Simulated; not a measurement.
# Cl2Zr, HSE06: a self-consistent calculation at fixed positions

Program: an electronic-structure code (development build), plane waves with its own PAW datasets. The cell is strained, with displaced atoms. It was generated, and needn't be a real material.

## Input

Lengths are in Å, energies in eV and positions fractional. Keys for the starting density, mixing and convergence are left out.

```yaml
crystal:
  lattice:
    - [3.368422, -0.00401, 0.003311]
    - [-1.687683, 2.940843, -0.008039]
    - [-1.679044, 0.967537, 6.433372]
  atoms:
    - { symbol: Cl, position: [0.477005, 0.599016, 0.278949] }
    - { symbol: Zr, position: [0.943333, 0.001652, 0.016629] }
    - { symbol: Cl, position: [0.243657, 0.776545, 0.713964] }
kpoints:
  mp_grid: { grid: [4, 4, 2], shift: [0, 0, 0] }
magnetization:
  spin_polarized: false
scf:
  occupations: { method: gaussian, width: 0.0501 }
hamiltonian:
  pseudopotentials: { kind: paw }
  xc: hse06
basis:
  ecutwfc: 420
```

## Result

The hybrid ran on the mesh above. Its free energy and density were then corrected to a 6×6×3 mesh, by adding the change that a PBE run showed between the two meshes.

- Free energy: -6350.9765 eV per cell, -2116.9922 eV per atom (its zero depends on the PAW datasets)
- Valence electrons: 26
- k-points at the start of the run: 20
- Spin: not polarised

Electrons near each atom are the smooth valence density's integral over a sphere (radii in Å: Cl 1.28, Zr 1.40). The spheres may overlap, only waves up to 11 Å⁻¹ are summed, and the values aren't ionic charges.

| Atom | Electrons |
|---|---|
| Cl 1 | 6.37 |
| Zr 2 | 10.01 |
| Cl 3 | 6.25 |

Long-wave Fourier components of the smooth valence density, as its integral over the cell times exp(-iG·r), in electrons:

| h k l | d, Å | Re | Im |
|---|---|---|---|
| 0 0 1 | 6.437 | 7.47 | -1.05 |
| 0 0 2 | 3.219 | -0.73 | -1.72 |
| 0 1 0 | 2.907 | 3.42 | 5.10 |
| 1 -1 -1 | 2.891 | 2.35 | 7.69 |
| 1 0 0 | 2.886 | 1.97 | -1.73 |
| 0 1 1 | 2.808 | 4.43 | 1.32 |
| 1 -1 0 | 2.803 | 4.20 | 3.41 |
| 1 0 -1 | 2.795 | 2.58 | 0.07 |
| 0 1 -1 | 2.515 | 5.85 | -2.92 |
| 1 0 1 | 2.498 | 6.95 | 4.44 |
| 1 -1 -2 | 2.498 | 5.20 | -0.44 |
| 1 -1 1 | 2.336 | 6.18 | -2.83 |
| 0 1 2 | 2.334 | 5.85 | -4.91 |
| 1 0 -2 | 2.329 | 6.17 | 5.30 |

This state isn't known to be the ground state.
